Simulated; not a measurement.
# Y3F9, PBE: a self-consistent calculation at fixed positions

Program: an electronic-structure code (development build), plane waves with its own PAW datasets. The cell is disordered. It was generated, and needn't be a real material.

## Input

Lengths are in Å, energies in eV and positions fractional. Keys for the starting density, mixing and convergence are left out.

```yaml
crystal:
  lattice:
    - [5.376072, -0.108785, 0.602036]
    - [0.05926, 6.274387, 0.432802]
    - [-0.824582, 0.182222, 5.412766]
  atoms:
    - { symbol: "Y", position: [0.048675, 0.18093, 0.005756] }
    - { symbol: "Y", position: [0.896615, 0.831034, 0.542312] }
    - { symbol: "Y", position: [0.505486, 0.348745, 0.445723] }
    - { symbol: F, position: [0.483664, 0.055753, 0.841621] }
    - { symbol: F, position: [0.412946, 0.735604, 0.598557] }
    - { symbol: F, position: [0.607179, 0.027152, 0.173738] }
    - { symbol: F, position: [0.338488, 0.925541, 0.339197] }
    - { symbol: F, position: [0.656403, 0.442417, 0.897848] }
    - { symbol: F, position: [0.664694, 0.829949, 0.969607] }
    - { symbol: F, position: [0.206647, 0.696811, 0.211478] }
    - { symbol: F, position: [0.98527, 0.492667, 0.297905] }
    - { symbol: F, position: [0.449283, 0.616057, 0.028303] }
kpoints:
  mp_grid: { grid: [4, 3, 4], shift: [0.0, 0.0, 0.0] }
magnetization:
  spin_polarized: false
scf:
  occupations: { method: fermi_dirac }
  lower_state_search: "off"
hamiltonian:
  pseudopotentials: { kind: paw }
  xc: pbe
basis:
  ecutwfc: 420
```

## Result

- Free energy: -18810.3214 eV per cell, -1567.5268 eV per atom (its zero depends on the PAW datasets)
- Energy extrapolated to zero smearing: -18810.1967 eV per cell
- Valence electrons: 96
- k-points at the start of the run: 26
- Spin: not polarised

Electrons near each atom are the smooth valence density's integral over a sphere (radii in Å: Y 1.40, F 0.96). The spheres may overlap, only waves up to 11 Å⁻¹ are summed, and the values aren't ionic charges.

| Atom | Electrons |
|---|---|
| Y 1 | 8.54 |
| Y 2 | 8.50 |
| Y 3 | 8.48 |
| F 4 | 6.64 |
| F 5 | 6.66 |
| F 6 | 6.66 |
| F 7 | 6.66 |
| F 8 | 6.62 |
| F 9 | 6.63 |
| F 10 | 6.64 |
| F 11 | 6.64 |
| F 12 | 6.58 |

Long-wave Fourier components of the smooth valence density, as its integral over the cell times exp(-iG·r), in electrons:

| h k l | d, Å | Re | Im |
|---|---|---|---|
| 0 1 0 | 6.258 | 4.29 | 12.7 |
| 0 0 1 | 5.447 | 8.05 | -11.4 |
| 1 0 0 | 5.406 | -19.5 | 0.60 |
| 0 1 1 | 4.328 | 4.36 | -3.40 |
| 1 1 0 | 4.093 | 0.73 | -3.41 |
| 1 -1 0 | 4.089 | -9.12 | 3.91 |
| 0 1 -1 | 3.920 | -0.60 | -7.86 |
| 1 0 -1 | 3.917 | 4.25 | 13.6 |
| 1 0 1 | 3.762 | -14.1 | -0.38 |
| 1 -1 -1 | 3.431 | 0.82 | -1.33 |
| 1 1 1 | 3.328 | 1.40 | -8.33 |
| 1 1 -1 | 3.219 | -7.34 | -10.9 |
| 1 -1 1 | 3.130 | 3.91 | 27.1 |
| 0 2 0 | 3.129 | 2.18 | 3.20 |

This state isn't known to be the ground state.
